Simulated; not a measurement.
# CaAg3, PBE: a self-consistent calculation at fixed positions

Program: an electronic-structure code (development build), plane waves with its own PAW datasets. The system is an isolated atom, molecule or cluster in a periodic box.

## Input

Lengths are in Å, energies in eV and positions fractional. Keys for the starting density, mixing and convergence are left out.

```yaml
crystal:
  lattice:
    - [14.493763, 0.0, 0.0]
    - [0.0, 14.493763, 0.0]
    - [0.0, 0.0, 14.493763]
  atoms:
    - { symbol: Ca, position: [0.5, 0.5, 0.5] }
    - { symbol: Ag, position: [0.674370468, 0.5, 0.5] }
    - { symbol: Ag, position: [0.5, 0.325629532, 0.5] }
    - { symbol: Ag, position: [0.5, 0.5, 0.322001379] }
kpoints:
  mp_grid: { grid: [1, 1, 1], shift: [0.0, 0.0, 0.0] }
magnetization:
  spin_polarized: true
scf:
  occupations: { method: fermi_dirac }
hamiltonian:
  pseudopotentials: { kind: paw }
  xc: pbe
basis:
  ecutwfc: 420
```

## Result

- Free energy: -24582.6735 eV per cell, -6145.6684 eV per atom (its zero depends on the PAW datasets)
- Energy extrapolated to zero smearing: -24582.5610 eV per cell
- Valence electrons: 67
- k-points at the start of the run: 1
- Spin: collinear, with every site's spin moment under 0.01 μB

Electrons near each atom are the smooth valence density's integral over a sphere (radii in Å: Ca 1.40, Ag 1.40). The spheres may overlap, only waves up to 11 Å⁻¹ are summed, and the values aren't ionic charges.

| Atom | Electrons |
|---|---|
| Ca 1 | 8.66 |
| Ag 2 | 17.96 |
| Ag 3 | 17.96 |
| Ag 4 | 17.95 |

Long-wave Fourier components of the smooth valence density, as its integral over the cell times exp(-iG·r), in electrons:

| h k l | d, Å | Re | Im |
|---|---|---|---|
| 0 0 1 | 14.494 | -55.0 | -16.9 |
| 0 1 0 | 14.494 | -55.4 | -16.7 |
| 1 0 0 | 14.494 | -55.4 | 16.7 |
| 0 1 1 | 10.249 | 43.9 | 33.0 |
| 0 1 -1 | 10.249 | 43.8 | -0.19 |
| 1 0 1 | 10.249 | 43.8 | 0.19 |
| 1 0 -1 | 10.249 | 43.9 | -33.0 |
| 1 1 0 | 10.249 | 44.1 | 0.00 |
| 1 -1 0 | 10.249 | 44.3 | -32.8 |
| 1 1 1 | 8.368 | -33.1 | -16.2 |
| 1 1 -1 | 8.368 | -33.1 | 16.2 |
| 1 -1 1 | 8.368 | -33.1 | 15.9 |
| 1 -1 -1 | 8.368 | -33.4 | 48.4 |
| 0 0 2 | 7.247 | 32.9 | 14.0 |

This state isn't known to be the ground state.
